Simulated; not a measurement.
# Ni3Ga, PBE: a self-consistent calculation at fixed positions

Program: an electronic-structure code (development build), plane waves with its own PAW datasets. The cell is a known structure type with other elements put in, then strained and with its atoms displaced. It was generated, and needn't be a real material.

## Input

Lengths are in Å, energies in eV and positions fractional. Keys for the starting density, mixing and convergence are left out.

```yaml
crystal:
  lattice:
    - [3.67729, 0.064813, -0.061227]
    - [0.064813, 3.705797, -0.020151]
    - [-0.061227, -0.020151, 3.672974]
  atoms:
    - { symbol: Ni, position: [0.011776, 0.521449, 0.488759] }
    - { symbol: Ni, position: [0.56641, 0.984021, 0.473809] }
    - { symbol: Ni, position: [0.509423, 0.450661, 0.026698] }
    - { symbol: Ga, position: [0.979622, 0.019562, 0.987702] }
kpoints:
  mp_grid: { grid: [5, 5, 5], shift: [0.5, 0.0, 0.5] }
magnetization:
  spin_polarized: false
scf:
  occupations: { method: fermi_dirac }
  lower_state_search: "off"
hamiltonian:
  pseudopotentials: { kind: paw }
  xc: pbe
basis:
  ecutwfc: 420
```

## Result

- Free energy: -21302.7235 eV per cell, -5325.6809 eV per atom (its zero depends on the PAW datasets)
- Energy extrapolated to zero smearing: -21302.6381 eV per cell
- Valence electrons: 67
- k-points at the start of the run: 63
- Spin: not polarised

Electrons near each atom are the smooth valence density's integral over a sphere (radii in Å: Ni 1.38, Ga 1.40). The spheres may overlap, only waves up to 11 Å⁻¹ are summed, and the values aren't ionic charges.

| Atom | Electrons |
|---|---|
| Ni 1 | 17.77 |
| Ni 2 | 17.80 |
| Ni 3 | 17.78 |
| Ga 4 | 12.37 |

Long-wave Fourier components of the smooth valence density, as its integral over the cell times exp(-iG·r), in electrons:

| h k l | d, Å | Re | Im |
|---|---|---|---|
| 0 1 0 | 3.704 | -4.12 | -2.30 |
| 1 0 0 | 3.674 | -3.63 | 7.11 |
| 0 0 1 | 3.671 | -4.81 | -5.19 |
| 1 1 0 | 2.655 | -3.78 | 9.87 |
| 1 0 -1 | 2.641 | -6.21 | -6.12 |
| 0 1 -1 | 2.621 | -3.26 | -9.29 |
| 0 1 1 | 2.595 | -3.72 | -6.30 |
| 1 -1 0 | 2.564 | -3.67 | 2.97 |
| 1 0 1 | 2.555 | -4.47 | 1.41 |
| 1 1 -1 | 2.184 | 38.3 | -4.26 |
| 1 1 1 | 2.120 | 39.8 | -1.66 |
| 1 -1 -1 | 2.118 | 37.2 | -7.95 |
| 1 -1 1 | 2.087 | 36.9 | -5.56 |
| 0 2 0 | 1.852 | 33.3 | 3.45 |

This state isn't known to be the ground state.
